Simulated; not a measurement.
# In2Y2Au2, a composed functional: a self-consistent calculation at fixed positions

Program: an electronic-structure code (development build), plane waves with its own PAW datasets. The cell is a known structure type with other elements put in, then strained and with its atoms displaced. It was generated, and needn't be a real material.

## Input

Lengths are in Å, energies in eV and positions fractional. Keys for the starting density, mixing and convergence are left out.

```yaml
crystal:
  lattice:
    - [4.545402, 0.05772, -0.013606]
    - [-2.222714, 3.949736, -0.035015]
    - [-0.023943, -0.084975, 7.998505]
  atoms:
    - { symbol: In, position: [0.341458, 0.659521, 0.78203] }
    - { symbol: In, position: [0.638641, 0.332407, 0.292825] }
    - { symbol: "Y", position: [0.962458, 0.989675, 0.019897] }
    - { symbol: "Y", position: [0.017958, 0.041586, 0.488717] }
    - { symbol: Au, position: [0.356768, 0.660838, 0.22782] }
    - { symbol: Au, position: [0.660103, 0.348572, 0.720842] }
kpoints:
  mp_grid: { grid: [5, 5, 3], shift: [0.5, 0.0, 0.5] }
magnetization:
  spin_polarized: false
scf:
  occupations: { method: gaussian, width: 0.0147 }
  lower_state_search: "off"
hamiltonian:
  pseudopotentials: { kind: paw }
  xc: { exchange: r2scan, correlation: pbe }
basis:
  ecutwfc: 500
```

## Result

- Free energy: -45268.2470 eV per cell, -7544.7078 eV per atom (its zero depends on the PAW datasets)
- Energy extrapolated to zero smearing: -45268.2466 eV per cell
- Valence electrons: 86
- k-points at the start of the run: 38
- Spin: not polarised

Electrons near each atom are the smooth valence density's integral over a sphere (radii in Å: In 1.40, Y 1.40, Au 1.40). The spheres may overlap, only waves up to 11 Å⁻¹ are summed, and the values aren't ionic charges.

| Atom | Electrons |
|---|---|
| In 1 | 11.65 |
| In 2 | 11.78 |
| Y 3 | 8.72 |
| Y 4 | 8.75 |
| Au 5 | 18.05 |
| Au 6 | 17.97 |

Long-wave Fourier components of the smooth valence density, as its integral over the cell times exp(-iG·r), in electrons:

| h k l | d, Å | Re | Im |
|---|---|---|---|
| 0 0 1 | 7.997 | -1.61 | -1.84 |
| 0 0 2 | 3.998 | -30.5 | -1.35 |
| 1 0 0 | 3.989 | -14.3 | 1.04 |
| 0 1 0 | 3.977 | -12.2 | -1.12 |
| 1 -1 0 | 3.904 | -3.87 | 2.11 |
| 1 0 -1 | 3.592 | 8.42 | -5.45 |
| 0 1 -1 | 3.591 | -6.73 | 11.4 |
| 1 0 1 | 3.548 | -7.34 | -3.89 |
| 0 1 1 | 3.531 | 8.24 | 6.80 |
| 1 -1 1 | 3.516 | 9.63 | 5.49 |
| 1 -1 -1 | 3.500 | -8.96 | 10.2 |
| 0 1 -2 | 2.850 | 27.2 | -1.79 |
| 1 0 -2 | 2.846 | 28.2 | 1.34 |
| 1 0 2 | 2.803 | 29.5 | 0.58 |

This state isn't known to be the ground state.
